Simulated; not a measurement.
# Mo2Mg6, r2SCAN: a self-consistent calculation at fixed positions

Program: an electronic-structure code (development build), plane waves with its own PAW datasets. The cell is a known structure type with other elements put in, then strained and with its atoms displaced. It was generated, and needn't be a real material.

## Input

Lengths are in Å, energies in eV and positions fractional. Keys for the starting density, mixing and convergence are left out.

```yaml
crystal:
  lattice:
    - [5.871052, -0.183084, 0.020492]
    - [-3.094081, 5.357614, 0.062348]
    - [0.01647, 0.067373, 4.94442]
  atoms:
    - { symbol: Mo, position: [0.337009, 0.64717, 0.261977] }
    - { symbol: Mo, position: [0.685246, 0.366886, 0.757481] }
    - { symbol: Mg, position: [0.803313, 0.654792, 0.24723] }
    - { symbol: Mg, position: [0.172062, 0.850627, 0.749166] }
    - { symbol: Mg, position: [0.332258, 0.181225, 0.265506] }
    - { symbol: Mg, position: [0.138404, 0.316261, 0.748866] }
    - { symbol: Mg, position: [0.835619, 0.187649, 0.264229] }
    - { symbol: Mg, position: [0.642979, 0.821846, 0.743922] }
kpoints:
  mp_grid: { grid: [4, 4, 4], shift: [0.5, 0.0, 0.0] }
magnetization:
  spin_polarized: false
scf:
  occupations: { method: fermi_dirac }
  lower_state_search: "off"
hamiltonian:
  pseudopotentials: { kind: paw }
  xc: r2scan
basis:
  ecutwfc: 500
```

## Result

- Free energy: -21489.9266 eV per cell, -2686.2408 eV per atom (its zero depends on the PAW datasets)
- Energy extrapolated to zero smearing: -21489.8579 eV per cell
- Valence electrons: 88
- k-points at the start of the run: 32
- Spin: not polarised

Electrons near each atom are the smooth valence density's integral over a sphere (radii in Å: Mo 1.40, Mg 1.40). The spheres may overlap, only waves up to 11 Å⁻¹ are summed, and the values aren't ionic charges.

| Atom | Electrons |
|---|---|
| Mo 1 | 12.41 |
| Mo 2 | 12.39 |
| Mg 3 | 9.14 |
| Mg 4 | 9.05 |
| Mg 5 | 9.07 |
| Mg 6 | 9.11 |
| Mg 7 | 9.09 |
| Mg 8 | 9.08 |

Long-wave Fourier components of the smooth valence density, as its integral over the cell times exp(-iG·r), in electrons:

| h k l | d, Å | Re | Im |
|---|---|---|---|
| 1 -1 0 | 5.260 | -0.16 | 0.99 |
| 0 1 0 | 5.257 | -7.16 | -1.22 |
| 1 0 0 | 4.992 | -3.06 | 1.34 |
| 0 0 1 | 4.943 | -2.20 | 0.09 |
| 0 1 1 | 3.652 | -0.33 | 2.69 |
| 1 -1 -1 | 3.614 | -3.62 | 0.20 |
| 1 -1 1 | 3.590 | 3.56 | -2.94 |
| 0 1 -1 | 3.552 | -0.78 | -2.06 |
| 1 0 1 | 3.548 | -1.77 | 3.25 |
| 1 0 -1 | 3.478 | 2.36 | -1.22 |
| 1 -2 0 | 3.093 | 0.83 | -1.48 |
| 2 -1 0 | 2.931 | 0.34 | -0.93 |
| 1 1 0 | 2.930 | 0.75 | -8.41 |
| 1 -2 -1 | 2.646 | 2.87 | 0.30 |

This state isn't known to be the ground state.
